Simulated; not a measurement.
# Bi8Ti4, revPBE: a self-consistent calculation at fixed positions

Program: an electronic-structure code (development build), plane waves with its own PAW datasets. The cell is a slab in vacuum. It was generated, and needn't be a real material.

## Input

Lengths are in Å, energies in eV and positions fractional. Keys for the starting density, mixing and convergence are left out.

```yaml
crystal:
  lattice:
    - [6.005214, 0.0, 0.0]
    - [-2.911672, 5.197983, 0.0]
    - [0.0, 0.0, 25.46601462]
  atoms:
    - { symbol: Bi, position: [0.293037, 0.665283, 0.61115971] }
    - { symbol: Bi, position: [0.203856, 0.18212, 0.33377818] }
    - { symbol: Bi, position: [0.772625, 0.669282, 0.53760583] }
    - { symbol: Bi, position: [0.804874, 0.696557, 0.40496066] }
    - { symbol: Bi, position: [0.942058, 0.98015, 0.66497429] }
    - { symbol: Bi, position: [0.603656, 0.328087, 0.66622182] }
    - { symbol: Bi, position: [0.107205, 0.318281, 0.46836847] }
    - { symbol: Bi, position: [0.428666, 0.979442, 0.47596347] }
    - { symbol: Ti, position: [0.282871, 0.198789, 0.56868488] }
    - { symbol: Ti, position: [0.322156, 0.683522, 0.370849] }
    - { symbol: Ti, position: [0.764222, 0.138449, 0.57476394] }
    - { symbol: Ti, position: [0.750395, 0.132606, 0.3758762] }
kpoints:
  mp_grid: { grid: [4, 4, 1], shift: [0.0, 0.5, 0.0] }
magnetization:
  spin_polarized: false
scf:
  occupations: { method: fermi_dirac }
  lower_state_search: "off"
hamiltonian:
  pseudopotentials: { kind: paw }
  xc: revpbe
efield:
  axis: 3
  dipole_correction: true
basis:
  ecutwfc: 420
```

## Result

- Free energy: -109270.7981 eV per cell, -9105.8998 eV per atom (its zero depends on the PAW datasets)
- Energy extrapolated to zero smearing: -109270.5926 eV per cell
- Valence electrons: 168
- k-points at the start of the run: 8
- Spin: not polarised

Electrons near each atom are the smooth valence density's integral over a sphere (radii in Å: Bi 1.40, Ti 1.40). The spheres may overlap, only waves up to 11 Å⁻¹ are summed, and the values aren't ionic charges.

| Atom | Electrons |
|---|---|
| Bi 1 | 12.81 |
| Bi 2 | 12.88 |
| Bi 3 | 12.82 |
| Bi 4 | 12.85 |
| Bi 5 | 12.80 |
| Bi 6 | 12.80 |
| Bi 7 | 12.82 |
| Bi 8 | 12.84 |
| Ti 9 | 10.74 |
| Ti 10 | 10.66 |
| Ti 11 | 10.75 |
| Ti 12 | 10.74 |

Long-wave Fourier components of the smooth valence density, as the integral over the cell of the density times exp(-iG·r), in electrons:

| h k l | d, Å | Re | Im |
|---|---|---|---|
| 0 0 1 | 25.466 | -128 | 5.66 |
| 0 0 2 | 12.733 | 40.3 | -5.11 |
| 0 0 3 | 8.489 | 28.1 | 0.63 |
| 0 0 4 | 6.367 | -40.0 | -0.10 |
| 1 0 0 | 5.239 | 0.63 | 0.20 |
| 0 1 0 | 5.198 | 14.5 | -12.5 |
| 1 -1 0 | 5.160 | 11.4 | 7.49 |
| 1 0 1 | 5.132 | -10.4 | -3.47 |
| 1 0 -1 | 5.132 | 11.2 | 2.41 |
| 0 0 5 | 5.093 | 12.2 | 6.42 |
| 0 1 1 | 5.093 | -6.86 | 5.74 |
| 0 1 -1 | 5.093 | -12.1 | 6.50 |
| 1 -1 1 | 5.058 | 4.08 | -6.36 |
| 1 -1 -1 | 5.058 | -13.9 | -8.48 |

This state isn't known to be the ground state.
